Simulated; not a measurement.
# GeLiIn, a composed functional: a self-consistent calculation at fixed positions

Program: an electronic-structure code (development build), plane waves with its own PAW datasets. The cell is a known structure type with other elements put in, at an estimated volume. It was generated, and needn't be a real material.

## Input

Lengths are in Å, energies in eV and positions fractional. Keys for the starting density, mixing and convergence are left out.

```yaml
crystal:
  lattice:
    - [0.0, 3.215196, 3.215196]
    - [3.215196, 0.0, 3.215196]
    - [3.215196, 3.215196, 0.0]
  atoms:
    - { symbol: Ge, position: [0.5, 0.5, 0.5] }
    - { symbol: Li, position: [0.75, 0.75, 0.75] }
    - { symbol: In, position: [0.25, 0.25, 0.25] }
kpoints:
  mp_grid: { grid: [3, 3, 3], shift: [0, 0, 0] }
magnetization:
  spin_polarized: false
scf:
  occupations: { method: fermi_dirac }
hamiltonian:
  pseudopotentials: { kind: paw }
  xc:
    exchange: pbe
    correlation: pbe
    exx: { coeff: 0.271, omega: 0.145 }
basis:
  ecutwfc: 420
```

## Result

The hybrid ran on the mesh above. Its free energy and density were then corrected to a 5×5×5 mesh, by adding the change that a PBE run showed between the two meshes.

- Free energy: -10103.4931 eV per cell, -3367.8310 eV per atom (its zero depends on the PAW datasets)
- Valence electrons: 30
- k-points at the start of the run: 4
- Spin: not polarised

Electrons near each atom are the smooth valence density's integral over a sphere (radii in Å: Ge 1.40, Li 1.40, In 1.40). The spheres may overlap, only waves up to 11 Å⁻¹ are summed, and the values aren't ionic charges.

| Atom | Electrons |
|---|---|
| Ge 1 | 12.92 |
| Li 2 | 2.57 |
| In 3 | 11.43 |

Long-wave Fourier components of the smooth valence density, as its integral over the cell times exp(-iG·r), in electrons:

| h k l | d, Å | Re | Im |
|---|---|---|---|
| 0 0 1 | 3.713 | -10.9 | -6.86 |
| 0 1 0 | 3.713 | -10.9 | -6.86 |
| 1 0 0 | 3.713 | -10.9 | -6.86 |
| 1 1 1 | 3.713 | -10.9 | 6.86 |
| 0 1 1 | 3.215 | 0.22 | 0.00 |
| 1 0 1 | 3.215 | 0.22 | 0.00 |
| 1 1 0 | 3.215 | 0.22 | 0.00 |
| 0 1 -1 | 2.273 | 15.2 | 0.00 |
| 1 0 -1 | 2.273 | 15.2 | 0.00 |
| 1 1 2 | 2.273 | 15.2 | 0.00 |
| 1 -1 0 | 2.273 | 15.2 | 0.00 |
| 1 2 1 | 2.273 | 15.2 | 0.00 |
| 2 1 1 | 2.273 | 15.2 | 0.00 |
| 0 1 2 | 1.939 | -7.01 | 3.06 |

This state isn't known to be the ground state.
